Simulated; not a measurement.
# P2I4, a composed functional: a self-consistent calculation at fixed positions

Program: an electronic-structure code (development build), plane waves with its own PAW datasets. The cell is strained, with displaced atoms. It was generated, and needn't be a real material.

## Input

Lengths are in Å, energies in eV and positions fractional. Keys for the starting density, mixing and convergence are left out.

```yaml
crystal:
  lattice:
    - [4.428519, 0.040582, 0.014997]
    - [1.063198, 7.051956, -0.236194]
    - [2.060129, 0.685142, 6.93634]
  atoms:
    - { symbol: P, position: [0.587745, 0.137704, 0.965149] }
    - { symbol: P, position: [0.46584, 0.873443, 0.031289] }
    - { symbol: I, position: [0.418842, 0.251874, 0.67752] }
    - { symbol: I, position: [0.55765, 0.782651, 0.339851] }
    - { symbol: I, position: [0.151224, 0.331129, 0.165682] }
    - { symbol: I, position: [0.879122, 0.68211, 0.788531] }
kpoints:
  mp_grid: { grid: [4, 3, 3], shift: [0.0, 0.0, 0.5] }
magnetization:
  spin_polarized: false
scf:
  occupations: { method: fermi_dirac }
  lower_state_search: "off"
hamiltonian:
  pseudopotentials: { kind: paw }
  xc:
    exchange: { pbe: { weight: 1.0, kappa: 0.456, mu: 0.122 } }
    correlation: pbesol
basis:
  ecutwfc: 420
```

## Result

- Free energy: -31181.5727 eV per cell, -5196.9288 eV per atom (its zero depends on the PAW datasets)
- Energy extrapolated to zero smearing: -31181.5699 eV per cell
- Valence electrons: 78
- k-points at the start of the run: 19
- Spin: not polarised

Electrons near each atom are the smooth valence density's integral over a sphere (radii in Å: P 1.39, I 1.40). The spheres may overlap, only waves up to 11 Å⁻¹ are summed, and the values aren't ionic charges.

| Atom | Electrons |
|---|---|
| P 1 | 4.84 |
| P 2 | 4.80 |
| I 3 | 15.08 |
| I 4 | 15.08 |
| I 5 | 15.10 |
| I 6 | 15.05 |

Long-wave Fourier components of the smooth valence density, as its integral over the cell times exp(-iG·r), in electrons:

| h k l | d, Å | Re | Im |
|---|---|---|---|
| 0 1 0 | 7.033 | -5.25 | 0.04 |
| 0 0 1 | 6.948 | 4.49 | 2.55 |
| 0 1 1 | 5.103 | 0.43 | -6.62 |
| 0 1 -1 | 4.797 | -4.10 | -2.04 |
| 1 0 0 | 4.203 | -11.5 | -2.43 |
| 1 0 1 | 4.138 | 3.60 | 0.64 |
| 1 1 1 | 3.863 | -29.0 | 1.47 |
| 1 1 0 | 3.843 | -36.9 | 3.95 |
| 0 2 0 | 3.516 | -35.8 | 5.96 |
| 0 0 2 | 3.474 | -23.2 | -3.13 |
| 1 -1 0 | 3.412 | 11.8 | 1.39 |
| 1 -1 1 | 3.329 | 32.9 | 4.23 |
| 1 0 -1 | 3.224 | 18.1 | -4.09 |
| 0 2 1 | 3.219 | 24.9 | -3.02 |

This state isn't known to be the ground state.
